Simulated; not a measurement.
# SnEr2Pt4, PBE: a self-consistent calculation at fixed positions

Program: an electronic-structure code (development build), plane waves with its own PAW datasets. The cell is a crystal's, with a point defect. It was generated, and needn't be a real material.

## Input

Lengths are in Å, energies in eV and positions fractional. Keys for the starting density, mixing and convergence are left out.

```yaml
crystal:
  lattice:
    - [2.216257, 3.838809, -0.000339]
    - [-2.216955, 3.839212, 0.000524]
    - [-0.001715, 0.000212, 8.80661]
  atoms:
    - { symbol: Sn, position: [0.912935, 0.078488, 0.502417] }
    - { symbol: Er, position: [0.382423, 0.300061, 0.262048] }
    - { symbol: Er, position: [0.738742, 0.602534, 0.757449] }
    - { symbol: Pt, position: [0.3352, 0.303153, 0.64328] }
    - { symbol: Pt, position: [0.654909, 0.712555, 0.096018] }
    - { symbol: Pt, position: [0.424425, 0.338361, 0.9737] }
    - { symbol: Pt, position: [0.642019, 0.615581, 0.401692] }
kpoints:
  mp_grid: { grid: [5, 5, 2], shift: [0.0, 0.0, 0.0] }
magnetization:
  spin_polarized: false
scf:
  occupations: { method: fermi_dirac }
  lower_state_search: "off"
hamiltonian:
  pseudopotentials: { kind: paw }
  xc: pbe
basis:
  ecutwfc: 420
```

## Result

- Free energy: -80289.6577 eV per cell, -11469.9511 eV per atom (its zero depends on the PAW datasets)
- Energy extrapolated to zero smearing: -80289.0660 eV per cell
- Valence electrons: 130
- k-points at the start of the run: 26
- Spin: not polarised

Electrons near each atom are the smooth valence density's integral over a sphere (radii in Å: Sn 1.40, Er 1.40, Pt 1.40). The spheres may overlap, only waves up to 11 Å⁻¹ are summed, and the values aren't ionic charges.

| Atom | Electrons |
|---|---|
| Sn 1 | 12.74 |
| Er 2 | 20.35 |
| Er 3 | 20.18 |
| Pt 4 | 17.17 |
| Pt 5 | 17.01 |
| Pt 6 | 16.99 |
| Pt 7 | 17.37 |

Long-wave Fourier components of the smooth valence density, as its integral over the cell times exp(-iG·r), in electrons:

| h k l | d, Å | Re | Im |
|---|---|---|---|
| 0 0 1 | 8.807 | -7.18 | -3.14 |
| 0 0 2 | 4.403 | -4.70 | -5.08 |
| 0 1 0 | 3.840 | -34.0 | -12.6 |
| 1 1 0 | 3.839 | -23.0 | 2.00 |
| 1 0 0 | 3.839 | -39.1 | 14.2 |
| 0 1 1 | 3.520 | -9.07 | 1.17 |
| 1 0 -1 | 3.519 | -7.30 | -14.1 |
| 1 1 1 | 3.519 | -3.42 | 3.59 |
| 1 1 -1 | 3.519 | -15.6 | 9.65 |
| 0 1 -1 | 3.519 | -4.80 | 11.0 |
| 1 0 1 | 3.519 | -19.3 | 10.8 |
| 0 0 3 | 2.936 | 12.8 | -10.9 |
| 0 1 2 | 2.894 | 12.0 | -4.71 |
| 1 0 -2 | 2.894 | 13.0 | 3.15 |

This state isn't known to be the ground state.
